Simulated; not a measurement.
# SrYO4, r2SCAN: a self-consistent calculation at fixed positions

Program: an electronic-structure code (development build), plane waves with its own PAW datasets. The cell is a known structure type with other elements put in, then strained and with its atoms displaced. It was generated, and needn't be a real material.

## Input

Lengths are in Å, energies in eV and positions fractional. Keys for the starting density, mixing and convergence are left out.

```yaml
crystal:
  lattice:
    - [2.750863, 2.937679, -0.002786]
    - [2.748315, -2.935303, 0.001668]
    - [0.001175, 0.004365, -5.800302]
  atoms:
    - { symbol: Sr, position: [0.018693, 0.010556, 0.035341] }
    - { symbol: "Y", position: [0.470538, 0.482603, 0.49133] }
    - { symbol: O, position: [0.483503, 0.971075, 0.759194] }
    - { symbol: O, position: [0.958772, 0.472438, 0.224574] }
    - { symbol: O, position: [0.511372, 0.026015, 0.288403] }
    - { symbol: O, position: [0.041002, 0.49734, 0.742178] }
kpoints:
  mp_grid: { grid: [5, 5, 3], shift: [0.5, 0.5, 0.5] }
magnetization:
  spin_polarized: false
scf:
  occupations: { method: fermi_dirac }
  lower_state_search: "off"
hamiltonian:
  pseudopotentials: { kind: paw }
  xc: r2scan
basis:
  ecutwfc: 500
```

## Result

- Free energy: -9690.2277 eV per cell, -1615.0380 eV per atom (its zero depends on the PAW datasets)
- Energy extrapolated to zero smearing: -9690.0759 eV per cell
- Valence electrons: 45
- k-points at the start of the run: 38
- Spin: not polarised

Electrons near each atom are the smooth valence density's integral over a sphere (radii in Å: Sr 1.40, Y 1.40, O 0.95). The spheres may overlap, only waves up to 11 Å⁻¹ are summed, and the values aren't ionic charges.

| Atom | Electrons |
|---|---|
| Sr 1 | 8.23 |
| Y 2 | 8.77 |
| O 3 | 5.42 |
| O 4 | 5.55 |
| O 5 | 5.57 |
| O 6 | 5.45 |

Long-wave Fourier components of the smooth valence density, as its integral over the cell times exp(-iG·r), in electrons:

| h k l | d, Å | Re | Im |
|---|---|---|---|
| 0 0 1 | 5.800 | -1.28 | -2.00 |
| 1 0 0 | 4.016 | -0.82 | -2.13 |
| 0 1 0 | 4.012 | -0.64 | -2.04 |
| 1 0 1 | 3.304 | 15.2 | -0.26 |
| 0 1 -1 | 3.301 | 11.9 | 1.28 |
| 1 0 -1 | 3.300 | 9.06 | 1.49 |
| 0 1 1 | 3.299 | 6.96 | -0.46 |
| 1 -1 0 | 2.937 | -7.73 | 0.89 |
| 0 0 2 | 2.900 | -7.60 | -0.64 |
| 1 1 0 | 2.750 | -7.55 | -0.35 |
| 1 -1 1 | 2.622 | -2.46 | -1.60 |
| 1 -1 -1 | 2.618 | 1.86 | 0.45 |
| 1 1 1 | 2.485 | -0.82 | -3.72 |
| 1 1 -1 | 2.484 | 0.50 | -1.24 |

This state isn't known to be the ground state.
